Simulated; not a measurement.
# Li8Tl4Mg4O, PBE: a self-consistent calculation at fixed positions

Program: an electronic-structure code (development build), plane waves with its own PAW datasets. The cell is a crystal's, with a point defect. It was generated, and needn't be a real material.

## Input

Lengths are in Å, energies in eV and positions fractional. Keys for the starting density, mixing and convergence are left out.

```yaml
crystal:
  lattice:
    - [-3.508707, -0.089783, 3.456643]
    - [3.384318, -7.018358, 3.51182]
    - [3.602619, 7.057093, 3.370989]
  atoms:
    - { symbol: Li, position: [0.014253, 0.113011, 0.370682] }
    - { symbol: Li, position: [0.01883, 0.635153, 0.88412] }
    - { symbol: Li, position: [0.510922, 0.119406, 0.874237] }
    - { symbol: Li, position: [0.494925, 0.640651, 0.363001] }
    - { symbol: Li, position: [0.010679, 0.375775, 0.107654] }
    - { symbol: Li, position: [0.005132, 0.873587, 0.64116] }
    - { symbol: Li, position: [0.485603, 0.375601, 0.628179] }
    - { symbol: Li, position: [0.515113, 0.872123, 0.121899] }
    - { symbol: Tl, position: [0.026032, 0.225089, 0.743751] }
    - { symbol: Tl, position: [0.012867, 0.74215, 0.254964] }
    - { symbol: Tl, position: [0.493296, 0.25032, 0.247514] }
    - { symbol: Tl, position: [0.500848, 0.755408, 0.733088] }
    - { symbol: Mg, position: [0.989984, 0.00047, 0.991854] }
    - { symbol: Mg, position: [0.015004, 0.49696, 0.511283] }
    - { symbol: Mg, position: [0.490872, 0.998952, 0.48583] }
    - { symbol: Mg, position: [0.519221, 0.497984, 0.006592] }
    - { symbol: O, position: [0.116058, 0.307998, 0.547105] }
kpoints:
  mp_grid: { grid: [4, 3, 3], shift: [0.5, 0.5, 0.5] }
magnetization:
  spin_polarized: false
scf:
  occupations: { method: fermi_dirac, width: 0.1066 }
  lower_state_search: "off"
hamiltonian:
  pseudopotentials: { kind: paw }
  xc: pbe
total_charge: 1
basis:
  ecutwfc: 420
```

## Result

- Free energy: -55685.3651 eV per cell, -3275.6097 eV per atom (its zero depends on the PAW datasets)
- Energy extrapolated to zero smearing: -55685.2428 eV per cell
- Valence electrons: 121
- k-points at the start of the run: 18
- Spin: not polarised

Electrons near each atom are the smooth valence density's integral over a sphere (radii in Å: Li 1.40, Tl 1.40, Mg 1.40, O 0.95). The spheres may overlap, only waves up to 11 Å⁻¹ are summed, and the values aren't ionic charges.

| Atom | Electrons |
|---|---|
| Li 1 | 2.99 |
| Li 2 | 2.53 |
| Li 3 | 2.61 |
| Li 4 | 2.62 |
| Li 5 | 2.59 |
| Li 6 | 2.65 |
| Li 7 | 2.84 |
| Li 8 | 2.56 |
| Tl 9 | 11.36 |
| Tl 10 | 11.28 |
| Tl 11 | 11.25 |
| Tl 12 | 11.28 |
| Mg 13 | 8.77 |
| Mg 14 | 9.32 |
| Mg 15 | 8.76 |
| Mg 16 | 8.77 |
| O 17 | 5.71 |

Long-wave Fourier components of the smooth valence density, as its integral over the cell times exp(-iG·r), in electrons:

| h k l | d, Å | Re | Im |
|---|---|---|---|
| 0 0 1 | 8.073 | -6.61 | 1.69 |
| 0 1 0 | 8.017 | 0.04 | -4.91 |
| 0 1 -1 | 7.034 | -0.13 | 2.28 |
| 1 0 0 | 4.922 | 3.89 | -6.82 |
| 0 1 1 | 4.903 | 3.21 | 5.08 |
| 1 0 -1 | 4.266 | -4.75 | 3.15 |
| 0 1 -2 | 4.243 | -0.90 | -10.2 |
| 0 2 -1 | 4.218 | 5.48 | -2.75 |
| 1 1 0 | 4.211 | -5.27 | -2.16 |
| 1 -1 0 | 4.179 | 3.86 | 5.01 |
| 1 0 1 | 4.143 | -1.78 | 9.71 |
| 1 1 -1 | 4.103 | 0.07 | 4.44 |
| 0 0 2 | 4.037 | 0.01 | -4.65 |
| 0 2 0 | 4.008 | -7.69 | 1.13 |

This state isn't known to be the ground state.
